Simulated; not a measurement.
# Zr, PBE: a self-consistent calculation at fixed positions

Program: an electronic-structure code (development build), plane waves with its own PAW datasets. The system is an isolated atom, molecule or cluster in a periodic box.

## Input

Lengths are in Å, energies in eV and positions fractional. Keys for the starting density, mixing and convergence are left out.

```yaml
crystal:
  lattice:
    - [8.993882, 0.0, 0.0]
    - [0.0, 8.261282, 0.0]
    - [0.0, 0.0, 5.272866]
  atoms:
    - { symbol: Zr, position: [0.505582, 0.592997, 0.821037] }
kpoints:
  mp_grid: { grid: [1, 1, 1], shift: [0.0, 0.0, 0.0] }
magnetization:
  spin_polarized: false
scf:
  occupations: { method: fermi_dirac }
  lower_state_search: "off"
hamiltonian:
  pseudopotentials: { kind: paw }
  xc: pbe
basis:
  ecutwfc: 420
```

## Result

- Free energy: -4178.0239 eV per cell, -4178.0239 eV per atom (its zero depends on the PAW datasets)
- Energy extrapolated to zero smearing: -4177.8249 eV per cell
- Valence electrons: 12
- k-points at the start of the run: 1
- Spin: not polarised

Electrons near each atom are the smooth valence density's integral over a sphere (radii in Å: Zr 1.40). The spheres may overlap, only waves up to 11 Å⁻¹ are summed, and the values aren't ionic charges.

| Atom | Electrons |
|---|---|
| Zr 1 | 9.62 |

Long-wave Fourier components of the smooth valence density, as its integral over the cell times exp(-iG·r), in electrons:

| h k l | d, Å | Re | Im |
|---|---|---|---|
| 1 0 0 | 8.994 | -10.8 | 0.38 |
| 0 1 0 | 8.261 | -8.81 | 5.82 |
| 1 1 0 | 6.084 | 7.82 | -5.58 |
| 1 -1 0 | 6.084 | 8.20 | 5.02 |
| 0 0 1 | 5.273 | 3.77 | 7.88 |
| 1 0 1 | 4.549 | -3.75 | -7.17 |
| 1 0 -1 | 4.549 | -3.23 | 7.42 |
| 2 0 0 | 4.497 | 8.29 | -0.58 |
| 0 1 1 | 4.445 | -6.84 | -4.10 |
| 0 1 -1 | 4.445 | 1.10 | 7.90 |
| 0 2 0 | 4.131 | 3.08 | -7.24 |
| 1 1 1 | 3.985 | 6.50 | 3.59 |
| 1 1 -1 | 3.985 | -1.28 | -7.32 |
| 1 -1 1 | 3.985 | -0.76 | 7.39 |

This state isn't known to be the ground state.
